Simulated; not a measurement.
# Ba2Ge2Ag4Se8, PBE: a self-consistent calculation at fixed positions

Program: an electronic-structure code (development build), plane waves with its own PAW datasets. The cell is a slab in vacuum. It was generated, and needn't be a real material.

## Input

Lengths are in Å, energies in eV and positions fractional. Keys for the starting density, mixing and convergence are left out.

```yaml
crystal:
  lattice:
    - [6.510619, 0.0, 0.0]
    - [-2.31516, -6.255947, 0.0]
    - [0.0, 0.0, 21.981818]
  atoms:
    - { symbol: Ba, position: [0.735327, 0.242658, 0.165238] }
    - { symbol: Ba, position: [0.286017, 0.55141, 0.434448] }
    - { symbol: Ge, position: [0.401127, 0.555637, 0.041582] }
    - { symbol: Ge, position: [0.975105, 0.908496, 0.299453] }
    - { symbol: Ag, position: [0.358371, 0.611568, 0.218561] }
    - { symbol: Ag, position: [0.887992, 0.017942, 0.467888] }
    - { symbol: Ag, position: [0.095385, 0.883665, 0.115252] }
    - { symbol: Ag, position: [0.655215, 0.26186, 0.373827] }
    - { symbol: Se, position: [0.443925, 0.937213, 0.064095] }
    - { symbol: Se, position: [0.017529, 0.305338, 0.29891] }
    - { symbol: Se, position: [0.746268, 0.757479, 0.192908] }
    - { symbol: Se, position: [0.372773, 0.168396, 0.453121] }
    - { symbol: Se, position: [0.245848, 0.33391, 0.118352] }
    - { symbol: Se, position: [0.775744, 0.66958, 0.391339] }
    - { symbol: Se, position: [0.776496, 0.592309, 0.028913] }
    - { symbol: Se, position: [0.424365, 0.946754, 0.29133] }
kpoints:
  mp_grid: { grid: [3, 3, 1], shift: [0.0, 0.0, 0.0] }
magnetization:
  spin_polarized: false
scf:
  occupations: { method: fermi_dirac }
  lower_state_search: "off"
hamiltonian:
  pseudopotentials: { kind: paw }
  xc: pbe
basis:
  ecutwfc: 420
```

## Result

- Free energy: -94609.4855 eV per cell, -5913.0928 eV per atom (its zero depends on the PAW datasets)
- Energy extrapolated to zero smearing: -94609.3719 eV per cell
- Valence electrons: 252
- k-points at the start of the run: 5
- Spin: not polarised

Electrons near each atom are the smooth valence density's integral over a sphere (radii in Å: Ba 1.40, Ge 1.40, Ag 1.40, Se 1.40). The spheres may overlap, only waves up to 11 Å⁻¹ are summed, and the values aren't ionic charges.

| Atom | Electrons |
|---|---|
| Ba 1 | 7.33 |
| Ba 2 | 7.37 |
| Ge 3 | 12.93 |
| Ge 4 | 12.53 |
| Ag 5 | 17.99 |
| Ag 6 | 17.83 |
| Ag 7 | 17.99 |
| Ag 8 | 18.03 |
| Se 9 | 14.99 |
| Se 10 | 14.91 |
| Se 11 | 14.99 |
| Se 12 | 15.03 |
| Se 13 | 15.09 |
| Se 14 | 14.98 |
| Se 15 | 14.85 |
| Se 16 | 14.83 |

Long-wave Fourier components of the smooth valence density, as its integral over the cell times exp(-iG·r), in electrons:

| h k l | d, Å | Re | Im |
|---|---|---|---|
| 0 0 1 | 21.982 | 2.49 | -157 |
| 0 0 2 | 10.991 | 9.17 | -1.57 |
| 0 0 3 | 7.327 | 2.96 | -62.8 |
| 0 1 0 | 6.256 | 11.2 | 16.0 |
| 1 0 0 | 6.106 | -10.9 | 2.12 |
| 0 1 1 | 6.017 | -12.2 | 27.2 |
| 0 1 -1 | 6.017 | -37.5 | 42.1 |
| 1 0 1 | 5.883 | -14.2 | -20.1 |
| 1 0 -1 | 5.883 | -11.6 | -25.4 |
| 0 0 4 | 5.495 | -1.40 | -8.50 |
| 0 1 2 | 5.437 | 26.4 | -1.75 |
| 0 1 -2 | 5.437 | -27.4 | -15.6 |
| 1 -1 0 | 5.407 | 27.8 | -0.98 |
| 1 0 2 | 5.338 | -44.0 | 8.81 |

This state isn't known to be the ground state.
